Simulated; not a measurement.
# EuS2Rb, r2SCAN: a self-consistent calculation at fixed positions

Program: an electronic-structure code (development build), plane waves with its own PAW datasets. The cell is strained, with displaced atoms. It was generated, and needn't be a real material.

## Input

Lengths are in Å, energies in eV and positions fractional. Keys for the starting density, mixing and convergence are left out.

```yaml
crystal:
  lattice:
    - [2.215406, 3.665766, 0.029575]
    - [-2.050455, 3.570531, -0.015746]
    - [-2.021629, 1.173194, 7.734801]
  atoms:
    - { symbol: Eu, position: [0.549956, 0.9834, 0.488766] }
    - { symbol: S, position: [0.261596, 0.531782, 0.702872] }
    - { symbol: S, position: [0.776867, 0.459901, 0.283491] }
    - { symbol: Rb, position: [0.996279, 0.011018, 0.01095] }
kpoints:
  mp_grid: { grid: [5, 5, 3], shift: [0.0, 0.0, 0.0] }
magnetization:
  spin_polarized: false
scf:
  occupations: { method: fermi_dirac, width: 0.0198 }
  lower_state_search: standard
hamiltonian:
  pseudopotentials: { kind: paw }
  xc: r2scan
basis:
  ecutwfc: 500
```

## Result

- Free energy: -13870.3296 eV per cell, -3467.5824 eV per atom (its zero depends on the PAW datasets)
- Energy extrapolated to zero smearing: -13870.3296 eV per cell
- Valence electrons: 38
- k-points at the start of the run: 38
- Spin: not polarised

Electrons near each atom are the smooth valence density's integral over a sphere (radii in Å: Eu 1.40, S 1.32, Rb 1.40). The spheres may overlap, only waves up to 11 Å⁻¹ are summed, and the values aren't ionic charges.

| Atom | Electrons |
|---|---|
| Eu 1 | 14.54 |
| S 2 | 5.29 |
| S 3 | 5.35 |
| Rb 4 | 7.49 |

Long-wave Fourier components of the smooth valence density, as its integral over the cell times exp(-iG·r), in electrons:

| h k l | d, Å | Re | Im |
|---|---|---|---|
| 0 0 1 | 7.754 | -10.1 | -1.69 |
| 0 0 2 | 3.877 | 10.1 | 0.30 |
| 1 0 0 | 3.710 | -5.04 | 3.56 |
| 1 1 0 | 3.571 | -4.32 | 1.90 |
| 0 1 1 | 3.550 | -5.48 | -2.56 |
| 1 0 -1 | 3.545 | 8.41 | -2.53 |
| 0 1 0 | 3.456 | 9.02 | 0.61 |
| 1 1 1 | 3.455 | 8.80 | -1.71 |
| 1 0 1 | 3.179 | 19.9 | -3.06 |
| 1 1 -1 | 3.066 | 18.7 | -3.28 |
| 0 1 2 | 3.039 | 18.8 | 2.07 |
| 1 0 -2 | 2.889 | -2.16 | 4.24 |
| 0 1 -1 | 2.871 | -2.95 | -0.38 |
| 1 1 2 | 2.859 | -3.68 | -0.07 |

This state isn't known to be the ground state.
